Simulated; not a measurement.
# O8Li2Fe2P2, r2SCAN: a self-consistent calculation at fixed positions

Program: an electronic-structure code (development build), plane waves with its own PAW datasets. The cell is strained, with displaced atoms. It was generated, and needn't be a real material.

## Input

Lengths are in Å, energies in eV and positions fractional. Keys for the starting density, mixing and convergence are left out.

```yaml
crystal:
  lattice:
    - [2.713659, 4.110068, 0.019137]
    - [2.708415, -4.10656, -0.021421]
    - [0.002548, -0.030251, -6.160317]
  atoms:
    - { symbol: O, position: [0.696905, 0.751428, 0.752862] }
    - { symbol: O, position: [0.317806, 0.238112, 0.246364] }
    - { symbol: O, position: [0.750982, 0.693945, 0.243761] }
    - { symbol: O, position: [0.240592, 0.311317, 0.738252] }
    - { symbol: Li, position: [0.670328, 0.31552, 0.752759] }
    - { symbol: Li, position: [0.304239, 0.665531, 0.242263] }
    - { symbol: Fe, position: [0.979893, 0.993526, 0.999147] }
    - { symbol: Fe, position: [0.987985, 0.994519, 0.490561] }
    - { symbol: P, position: [0.357677, 0.670519, 0.765342] }
    - { symbol: P, position: [0.631133, 0.350228, 0.254185] }
    - { symbol: O, position: [0.241188, 0.747478, 0.956674] }
    - { symbol: O, position: [0.741761, 0.244295, 0.448784] }
    - { symbol: O, position: [0.765864, 0.244814, 0.042519] }
    - { symbol: O, position: [0.265657, 0.760121, 0.545622] }
kpoints:
  mp_grid: { grid: [4, 4, 3], shift: [0.0, 0.0, 0.0] }
magnetization:
  spin_polarized: false
scf:
  occupations: { method: tetrahedron }
  lower_state_search: "off"
hamiltonian:
  pseudopotentials: { kind: paw }
  xc: r2scan
basis:
  ecutwfc: 500
```

## Result

- Free energy: -15454.3055 eV per cell, -1103.8790 eV per atom (its zero depends on the PAW datasets)
- Valence electrons: 96
- k-points at the start of the run: 26
- Spin: not polarised

Electrons near each atom are the smooth valence density's integral over a sphere (radii in Å: O 0.95, Li 1.40, Fe 1.40, P 1.39). The spheres may overlap, only waves up to 11 Å⁻¹ are summed, and the values aren't ionic charges.

| Atom | Electrons |
|---|---|
| O 1 | 5.92 |
| O 2 | 6.07 |
| O 3 | 5.93 |
| O 4 | 5.84 |
| Li 5 | 3.40 |
| Li 6 | 3.45 |
| Fe 7 | 15.64 |
| Fe 8 | 15.40 |
| P 9 | 9.82 |
| P 10 | 10.19 |
| O 11 | 6.06 |
| O 12 | 6.00 |
| O 13 | 5.88 |
| O 14 | 5.93 |

Long-wave Fourier components of the smooth valence density, as its integral over the cell times exp(-iG·r), in electrons:

| h k l | d, Å | Re | Im |
|---|---|---|---|
| 0 0 1 | 6.160 | 0.57 | -0.92 |
| 1 0 0 | 4.528 | 17.6 | 2.65 |
| 0 1 0 | 4.523 | 19.0 | 1.07 |
| 1 -1 0 | 4.108 | 19.9 | 1.70 |
| 1 0 -1 | 3.657 | -4.78 | 1.23 |
| 0 1 1 | 3.656 | -6.68 | 0.02 |
| 1 0 1 | 3.640 | 7.19 | 0.74 |
| 0 1 -1 | 3.635 | 5.85 | 1.52 |
| 1 -1 -1 | 3.433 | 7.95 | 1.59 |
| 1 -1 1 | 3.402 | -8.19 | 0.25 |
| 0 0 2 | 3.080 | 13.4 | 1.01 |
| 1 1 0 | 2.711 | 27.9 | 3.18 |
| 0 1 2 | 2.553 | 26.1 | 2.36 |
| 1 0 -2 | 2.552 | 27.2 | 0.71 |

This state isn't known to be the ground state.
